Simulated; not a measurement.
# ZnCa2N2, a composed functional: a self-consistent calculation at fixed positions

Program: an electronic-structure code (development build), plane waves with its own PAW datasets. The cell is strained, with displaced atoms. It was generated, and needn't be a real material.

## Input

Lengths are in Å, energies in eV and positions fractional. Keys for the starting density, mixing and convergence are left out.

```yaml
crystal:
  lattice:
    - [0.045399, 3.575761, -0.011844]
    - [3.55149, 0.045399, -0.012577]
    - [1.820658, 1.831498, -6.467552]
  atoms:
    - { symbol: Zn, position: [0.045918, 0.96722, 0.019235] }
    - { symbol: Ca, position: [0.367877, 0.335058, 0.322515] }
    - { symbol: Ca, position: [0.669678, 0.660022, 0.667348] }
    - { symbol: "N", position: [0.066472, 0.098228, 0.749171] }
    - { symbol: "N", position: [0.864565, 0.866055, 0.295218] }
kpoints:
  mp_grid: { grid: [5, 5, 3], shift: [0.0, 0.5, 0.0] }
magnetization:
  spin_polarized: false
scf:
  occupations: { method: fermi_dirac }
  lower_state_search: "off"
hamiltonian:
  pseudopotentials: { kind: paw }
  xc: { exchange: r2scan, correlation: pbe }
basis:
  ecutwfc: 500
```

## Result

- Free energy: -7742.1263 eV per cell, -1548.4253 eV per atom (its zero depends on the PAW datasets)
- Energy extrapolated to zero smearing: -7742.1262 eV per cell
- Valence electrons: 42
- k-points at the start of the run: 38
- Spin: not polarised

Electrons near each atom are the smooth valence density's integral over a sphere (radii in Å: Zn 1.40, Ca 1.40, N 1.02). The spheres may overlap, only waves up to 11 Å⁻¹ are summed, and the values aren't ionic charges.

| Atom | Electrons |
|---|---|
| Zn 1 | 12.16 |
| Ca 2 | 8.53 |
| Ca 3 | 8.56 |
| N 4 | 4.85 |
| N 5 | 4.91 |

Long-wave Fourier components of the smooth valence density, as the integral over the cell of the density times exp(-iG·r), in electrons:

| h k l | d, Å | Re | Im |
|---|---|---|---|
| 0 0 1 | 6.455 | 1.45 | -1.33 |
| 1 0 1 | 3.451 | 6.44 | -2.84 |
| 1 0 0 | 3.439 | 7.66 | -0.30 |
| 0 1 1 | 3.429 | 6.99 | 0.31 |
| 0 1 0 | 3.417 | 8.15 | 2.43 |
| 0 0 2 | 3.228 | -5.47 | -0.43 |
| 1 0 2 | 2.759 | 11.2 | -4.24 |
| 0 1 2 | 2.748 | 12.6 | 1.51 |
| 1 0 -1 | 2.741 | 13.8 | -4.44 |
| 0 1 -1 | 2.730 | 13.1 | 1.16 |
| 1 1 1 | 2.552 | 22.6 | -1.17 |
| 1 -1 0 | 2.488 | 21.6 | -4.20 |
| 1 1 2 | 2.381 | -0.71 | -2.29 |
| 1 1 0 | 2.365 | 4.69 | 0.12 |

This state isn't known to be the ground state.
